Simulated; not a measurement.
# Li4Al4O8, PBE: a self-consistent calculation at fixed positions

Program: an electronic-structure code (development build), plane waves with its own PAW datasets. The cell is disordered. It was generated, and needn't be a real material. It carries a charge of -1 e.

## Input

Lengths are in Å, energies in eV and positions fractional. Keys for the starting density, mixing and convergence are left out.

```yaml
crystal:
  lattice:
    - [6.326125, 0.563681, -0.558095]
    - [0.991928, 4.769298, 0.318708]
    - [0.001238, 0.147962, 5.998093]
  atoms:
    - { symbol: Li, position: [0.205231, 0.879881, 0.060552] }
    - { symbol: Li, position: [0.557091, 0.971883, 0.265623] }
    - { symbol: Li, position: [0.237171, 0.003731, 0.515794] }
    - { symbol: Li, position: [0.623068, 0.593112, 0.620662] }
    - { symbol: Al, position: [0.494406, 0.038781, 0.840413] }
    - { symbol: Al, position: [0.937435, 0.301948, 0.215143] }
    - { symbol: Al, position: [0.971566, 0.749204, 0.365627] }
    - { symbol: Al, position: [0.89335, 0.866006, 0.760336] }
    - { symbol: O, position: [0.441333, 0.540313, 0.91236] }
    - { symbol: O, position: [0.258682, 0.331786, 0.139328] }
    - { symbol: O, position: [0.223091, 0.431555, 0.770964] }
    - { symbol: O, position: [0.750895, 0.187056, 0.473489] }
    - { symbol: O, position: [0.460843, 0.277791, 0.511866] }
    - { symbol: O, position: [0.74377, 0.229074, 0.934722] }
    - { symbol: O, position: [0.726245, 0.632699, 0.97228] }
    - { symbol: O, position: [0.563251, 0.523278, 0.196855] }
kpoints:
  mp_grid: { grid: [3, 4, 3], shift: [0.5, 0.5, 0.5] }
magnetization:
  spin_polarized: false
scf:
  occupations: { method: fermi_dirac, width: 0.035 }
  lower_state_search: "off"
hamiltonian:
  pseudopotentials: { kind: paw }
  xc: pbe
total_charge: -1
basis:
  ecutwfc: 420
```

## Result

- Free energy: -7485.5879 eV per cell, -467.8492 eV per atom (its zero depends on the PAW datasets)
- Energy extrapolated to zero smearing: -7485.5766 eV per cell
- Valence electrons: 73
- k-points at the start of the run: 18
- Spin: not polarised

Electrons near each atom are the smooth valence density's integral over a sphere (radii in Å: Li 1.40, Al 1.40, O 0.95). The spheres may overlap, only waves up to 11 Å⁻¹ are summed, and the values aren't ionic charges.

| Atom | Electrons |
|---|---|
| Li 1 | 2.94 |
| Li 2 | 3.02 |
| Li 3 | 2.92 |
| Li 4 | 3.04 |
| Al 5 | 2.27 |
| Al 6 | 2.33 |
| Al 7 | 2.15 |
| Al 8 | 2.21 |
| O 9 | 5.42 |
| O 10 | 5.45 |
| O 11 | 5.42 |
| O 12 | 5.54 |
| O 13 | 5.45 |
| O 14 | 5.60 |
| O 15 | 5.59 |
| O 16 | 5.44 |

Long-wave Fourier components of the smooth valence density, as the integral over the cell of the density times exp(-iG·r), in electrons:

| h k l | d, Å | Re | Im |
|---|---|---|---|
| 1 0 0 | 6.075 | -16.0 | 4.31 |
| 0 0 1 | 5.936 | 8.41 | 0.24 |
| 0 1 0 | 4.650 | -13.4 | -12.3 |
| 1 0 -1 | 4.514 | -2.09 | -0.93 |
| 1 1 0 | 4.358 | 7.48 | 5.55 |
| 1 0 1 | 4.020 | -0.21 | 1.25 |
| 0 1 1 | 3.892 | -11.6 | 3.34 |
| 1 1 1 | 3.561 | -3.09 | -5.16 |
| 0 1 -1 | 3.466 | -9.44 | 9.32 |
| 1 1 -1 | 3.466 | 4.57 | -6.52 |
| 1 -1 0 | 3.261 | 9.84 | 0.00 |
| 1 -1 -1 | 3.051 | 9.74 | 6.06 |
| 2 0 0 | 3.038 | -12.2 | -3.98 |
| 2 1 0 | 2.971 | 2.37 | 8.92 |

This state isn't known to be the ground state.
